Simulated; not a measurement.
# Ca3Al7Ag2, a composed functional: a self-consistent calculation at fixed positions

Program: an electronic-structure code (development build), plane waves with its own PAW datasets. The cell is strained, with displaced atoms. It was generated, and needn't be a real material.

## Input

Lengths are in Å, energies in eV and positions fractional. Keys for the starting density, mixing and convergence are left out.

```yaml
crystal:
  lattice:
    - [2.872489, 5.043015, -0.054101]
    - [-2.809983, 5.006928, 0.027281]
    - [-0.150277, -3.37461, 9.170581]
  atoms:
    - { symbol: Ca, position: [0.133087, 0.187486, 0.452765] }
    - { symbol: Ca, position: [0.864459, 0.893227, 0.557704] }
    - { symbol: Al, position: [0.558897, 0.617335, 0.262229] }
    - { symbol: Al, position: [0.100206, 0.552079, 0.278429] }
    - { symbol: Al, position: [0.615308, 0.070414, 0.279574] }
    - { symbol: Al, position: [0.876477, 0.483976, 0.760611] }
    - { symbol: Al, position: [0.39951, 0.459779, 0.741501] }
    - { symbol: Al, position: [0.428924, 0.926213, 0.731229] }
    - { symbol: Al, position: [0.50351, 0.52073, 0.505445] }
    - { symbol: Ca, position: [0.006418, 0.997063, 0.979437] }
    - { symbol: Ag, position: [0.346111, 0.395397, 0.046362] }
    - { symbol: Ag, position: [0.727514, 0.673624, 0.016123] }
kpoints:
  mp_grid: { grid: [4, 4, 2], shift: [0.5, 0.0, 0.0] }
magnetization:
  spin_polarized: false
scf:
  occupations: { method: fermi_dirac }
  lower_state_search: "off"
hamiltonian:
  pseudopotentials: { kind: paw }
  xc: { exchange: { rpw86: 0.4, b88: 0.6 }, correlation: pbe }
basis:
  ecutwfc: 420
```

## Result

- Free energy: -24526.9799 eV per cell, -2043.9150 eV per atom (its zero depends on the PAW datasets)
- Energy extrapolated to zero smearing: -24526.8978 eV per cell
- Valence electrons: 89
- k-points at the start of the run: 16
- Spin: not polarised

Electrons near each atom are the smooth valence density's integral over a sphere (radii in Å: Ca 1.40, Al 1.40, Ag 1.40). The spheres may overlap, only waves up to 11 Å⁻¹ are summed, and the values aren't ionic charges.

| Atom | Electrons |
|---|---|
| Ca 1 | 8.54 |
| Ca 2 | 8.56 |
| Al 3 | 2.08 |
| Al 4 | 2.07 |
| Al 5 | 2.04 |
| Al 6 | 2.05 |
| Al 7 | 1.97 |
| Al 8 | 2.04 |
| Al 9 | 2.17 |
| Ca 10 | 8.35 |
| Ag 11 | 18.09 |
| Ag 12 | 18.07 |

Long-wave Fourier components of the smooth valence density, as its integral over the cell times exp(-iG·r), in electrons:

| h k l | d, Å | Re | Im |
|---|---|---|---|
| 0 0 1 | 9.159 | 23.1 | -5.12 |
| 1 1 -1 | 4.947 | -6.56 | 1.68 |
| 1 0 0 | 4.869 | 1.59 | 2.70 |
| 0 1 0 | 4.861 | -8.33 | 3.61 |
| 1 0 -1 | 4.716 | -6.37 | -0.85 |
| 1 1 0 | 4.711 | -9.42 | 7.08 |
| 0 1 -1 | 4.599 | -14.4 | 0.75 |
| 0 0 2 | 4.579 | 40.2 | -9.83 |
| 1 1 -2 | 4.065 | -19.6 | 1.38 |
| 0 1 1 | 4.042 | -22.1 | 12.2 |
| 1 0 1 | 3.976 | -15.0 | 6.38 |
| 1 0 -2 | 3.738 | 3.26 | -3.19 |
| 1 1 1 | 3.699 | -3.52 | 7.86 |
| 0 1 -2 | 3.626 | -6.77 | -4.17 |

This state isn't known to be the ground state.
